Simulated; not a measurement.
# Au4Cd4, r2SCAN: a self-consistent calculation at fixed positions

Program: an electronic-structure code (development build), plane waves with its own PAW datasets. The cell is a known structure type with other elements put in, at an estimated volume. It was generated, and needn't be a real material.

## Input

Lengths are in Å, energies in eV and positions fractional. Keys for the starting density, mixing and convergence are left out.

```yaml
crystal:
  lattice:
    - [5.522493, 0.0, 0.0]
    - [0.0, 5.522493, 0.0]
    - [0.0, 0.0, 5.522493]
  atoms:
    - { symbol: Au, position: [0.15, 0.15, 0.15] }
    - { symbol: Au, position: [0.35, 0.85, 0.65] }
    - { symbol: Au, position: [0.65, 0.35, 0.85] }
    - { symbol: Au, position: [0.85, 0.65, 0.35] }
    - { symbol: Cd, position: [0.844, 0.844, 0.844] }
    - { symbol: Cd, position: [0.656, 0.156, 0.344] }
    - { symbol: Cd, position: [0.344, 0.656, 0.156] }
    - { symbol: Cd, position: [0.156, 0.344, 0.656] }
kpoints:
  mp_grid: { grid: [3, 3, 3], shift: [0.0, 0.0, 0.0] }
magnetization:
  spin_polarized: false
scf:
  occupations: { method: fermi_dirac, width: 0.0471 }
  lower_state_search: "off"
hamiltonian:
  pseudopotentials: { kind: paw }
  xc: r2scan
basis:
  ecutwfc: 500
```

## Result

- Free energy: -85727.8248 eV per cell, -10715.9781 eV per atom (its zero depends on the PAW datasets)
- Energy extrapolated to zero smearing: -85727.8115 eV per cell
- Valence electrons: 156
- k-points at the start of the run: 4
- Spin: not polarised

Electrons near each atom are the smooth valence density's integral over a sphere (radii in Å: Au 1.40, Cd 1.40). The spheres may overlap, only waves up to 11 Å⁻¹ are summed, and the values aren't ionic charges.

| Atom | Electrons |
|---|---|
| Au 1 | 17.78 |
| Au 2 | 17.78 |
| Au 3 | 17.78 |
| Au 4 | 17.78 |
| Cd 5 | 18.67 |
| Cd 6 | 18.67 |
| Cd 7 | 18.67 |
| Cd 8 | 18.67 |

Long-wave Fourier components of the smooth valence density, as its integral over the cell times exp(-iG·r), in electrons:

| h k l | d, Å | Re | Im |
|---|---|---|---|
| 0 1 1 | 3.905 | 0.00 | 1.82 |
| 0 1 -1 | 3.905 | 0.00 | 1.82 |
| 1 0 1 | 3.905 | 0.00 | 1.82 |
| 1 0 -1 | 3.905 | 0.00 | -1.82 |
| 1 1 0 | 3.905 | 0.00 | 1.82 |
| 1 -1 0 | 3.905 | 0.00 | 1.82 |
| 1 1 1 | 3.188 | 19.7 | -5.82 |
| 1 1 -1 | 3.188 | 19.7 | 5.82 |
| 1 -1 1 | 3.188 | 19.7 | 5.82 |
| 1 -1 -1 | 3.188 | 19.7 | -5.82 |
| 0 0 2 | 2.761 | -32.7 | 0.00 |
| 0 2 0 | 2.761 | -32.7 | 0.00 |
| 2 0 0 | 2.761 | -32.7 | 0.00 |
| 0 1 2 | 2.470 | 0.00 | 2.47 |

This state isn't known to be the ground state.
